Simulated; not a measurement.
# KSn, a composed functional: a self-consistent calculation at fixed positions

Program: an electronic-structure code (development build), plane waves with its own PAW datasets. The cell is a known structure type with other elements put in, at an estimated volume. It was generated, and needn't be a real material.

## Input

Lengths are in Å, energies in eV and positions fractional. Keys for the starting density, mixing and convergence are left out.

```yaml
crystal:
  lattice:
    - [0.0, 3.244217, 3.244217]
    - [3.244217, 0.0, 3.244217]
    - [3.244217, 3.244217, 0.0]
  atoms:
    - { symbol: K, position: [0.0, 0.0, 0.0] }
    - { symbol: Sn, position: [0.5, 0.5, 0.5] }
kpoints:
  mp_grid: { grid: [3, 3, 3], shift: [0, 0, 0] }
magnetization:
  spin_polarized: false
scf:
  occupations: { method: fermi_dirac }
hamiltonian:
  pseudopotentials: { kind: paw }
  xc: { exchange: pbe, correlation: pbe, exx: { coeff: 0.123 } }
basis:
  ecutwfc: 420
```

## Result

The hybrid ran on the mesh above. Its free energy and density were then corrected to a 5×5×5 mesh, by adding the change that a PBE run showed between the two meshes.

- Free energy: -7562.8233 eV per cell, -3781.4117 eV per atom (its zero depends on the PAW datasets)
- Valence electrons: 23
- k-points at the start of the run: 4
- Spin: not polarised

Electrons near each atom are the smooth valence density's integral over a sphere (radii in Å: K 1.40, Sn 1.40). The spheres may overlap, only waves up to 11 Å⁻¹ are summed, and the values aren't ionic charges.

| Atom | Electrons |
|---|---|
| K 1 | 7.95 |
| Sn 2 | 12.10 |

Long-wave Fourier components of the smooth valence density, as its integral over the cell times exp(-iG·r), in electrons:

| h k l | d, Å | Re | Im |
|---|---|---|---|
| 0 0 1 | 3.746 | -3.60 | 0.00 |
| 0 1 0 | 3.746 | -3.60 | 0.00 |
| 1 0 0 | 3.746 | -3.60 | 0.00 |
| 1 1 1 | 3.746 | -3.60 | 0.00 |
| 0 1 1 | 3.244 | 13.9 | 0.00 |
| 1 0 1 | 3.244 | 13.9 | 0.00 |
| 1 1 0 | 3.244 | 13.9 | 0.00 |
| 0 1 -1 | 2.294 | 9.94 | 0.00 |
| 1 0 -1 | 2.294 | 9.94 | 0.00 |
| 1 1 2 | 2.294 | 9.94 | 0.00 |
| 1 2 1 | 2.294 | 9.94 | 0.00 |
| 1 -1 0 | 2.294 | 9.94 | 0.00 |
| 2 1 1 | 2.294 | 9.94 | 0.00 |
| 0 1 2 | 1.956 | -2.24 | 0.00 |

This state isn't known to be the ground state.
